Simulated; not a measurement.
# Tb3As3Na3, PBE +U: a self-consistent calculation at fixed positions

Program: an electronic-structure code (development build), plane waves with its own PAW datasets. The cell is a known structure type with other elements put in, at an estimated volume. It was generated, and needn't be a real material.

## Input

Lengths are in Å, energies in eV and positions fractional. Keys for the starting density, mixing and convergence are left out.

```yaml
crystal:
  lattice:
    - [3.79545836, 6.57392397, 0.0]
    - [-3.79545836, 6.57392397, 0.0]
    - [0.0, 0.0, 4.44556832]
  atoms:
    - { symbol: Tb, position: [0.58365, 0.41635, 0.5] }
    - { symbol: Tb, position: [0.41635, 0.0, 0.5] }
    - { symbol: Tb, position: [0.0, 0.58365, 0.5] }
    - { symbol: As, position: [0.0, 0.0, 0.5] }
    - { symbol: As, position: [0.33333, 0.33334, 0.0] }
    - { symbol: As, position: [0.66667, 0.66666, 0.0] }
    - { symbol: Na, position: [0.24098, 0.75902, 0.0] }
    - { symbol: Na, position: [0.75902, 0.0, 0.0] }
    - { symbol: Na, position: [0.0, 0.24098, 0.0] }
kpoints:
  mp_grid: { grid: [3, 3, 4], shift: [0.0, 0.0, 0.5] }
magnetization:
  spin_polarized: true
scf:
  occupations: { method: gaussian, width: 0.1459 }
hamiltonian:
  pseudopotentials: { kind: paw }
  xc: pbe
  hubbard:
    projectors: all-electron-ortho-atomic
    sites: [{ species: Tb, l: f, u_eff: 5.97 }]
basis:
  ecutwfc: 420
```

## Result

- Free energy: -48863.9176 eV per cell, -5429.3242 eV per atom (its zero depends on the PAW datasets)
- Energy extrapolated to zero smearing: -48863.8956 eV per cell
- Valence electrons: 129
- k-points at the start of the run: 18 (the crystal's symmetry wasn't imposed)
- Spin: collinear
- Total spin moment of the cell: about 20.9 μB

Electrons near each atom are the smooth valence density's integral over a sphere (radii in Å: Tb 1.40, As 1.40, Na 1.40). The spheres may overlap, only waves up to 11 Å⁻¹ are summed, and the values aren't ionic charges. The spin moments are the program's own, from other spheres that don't overlap.

| Atom | Electrons | Spin moment, μB |
|---|---|---|
| Tb 1 | 16.62 | 6.43 |
| Tb 2 | 16.62 | 6.43 |
| Tb 3 | 16.62 | 6.43 |
| As 4 | 14.06 | -0.06 |
| As 5 | 14.05 | -0.08 |
| As 6 | 14.05 | -0.08 |
| Na 7 | 8.43 | 0.03 |
| Na 8 | 8.43 | 0.03 |
| Na 9 | 8.43 | 0.03 |

Long-wave Fourier components of the smooth valence density, as its integral over the cell times exp(-iG·r), in electrons:

| h k l | d, Å | Re | Im |
|---|---|---|---|
| 0 1 0 | 6.574 | -2.93 | 0.00 |
| 1 0 0 | 6.574 | -2.92 | 0.00 |
| 1 1 0 | 6.574 | -2.92 | 0.00 |
| 0 0 1 | 4.446 | -8.41 | 0.00 |
| 1 -1 0 | 3.796 | 11.9 | -11.4 |
| 1 2 0 | 3.796 | 11.9 | -11.4 |
| 2 1 0 | 3.796 | 11.9 | 11.4 |
| 0 1 1 | 3.683 | -5.24 | 0.00 |
| 0 1 -1 | 3.683 | -5.24 | 0.00 |
| 1 0 1 | 3.683 | -5.24 | 0.00 |
| 1 0 -1 | 3.683 | -5.24 | 0.00 |
| 1 1 1 | 3.683 | -5.24 | 0.00 |
| 1 1 -1 | 3.683 | -5.24 | 0.00 |
| 0 2 0 | 3.287 | 17.6 | 0.00 |

This state isn't known to be the ground state. An open f shell has many self-consistent states, and a run often ends in a higher one.
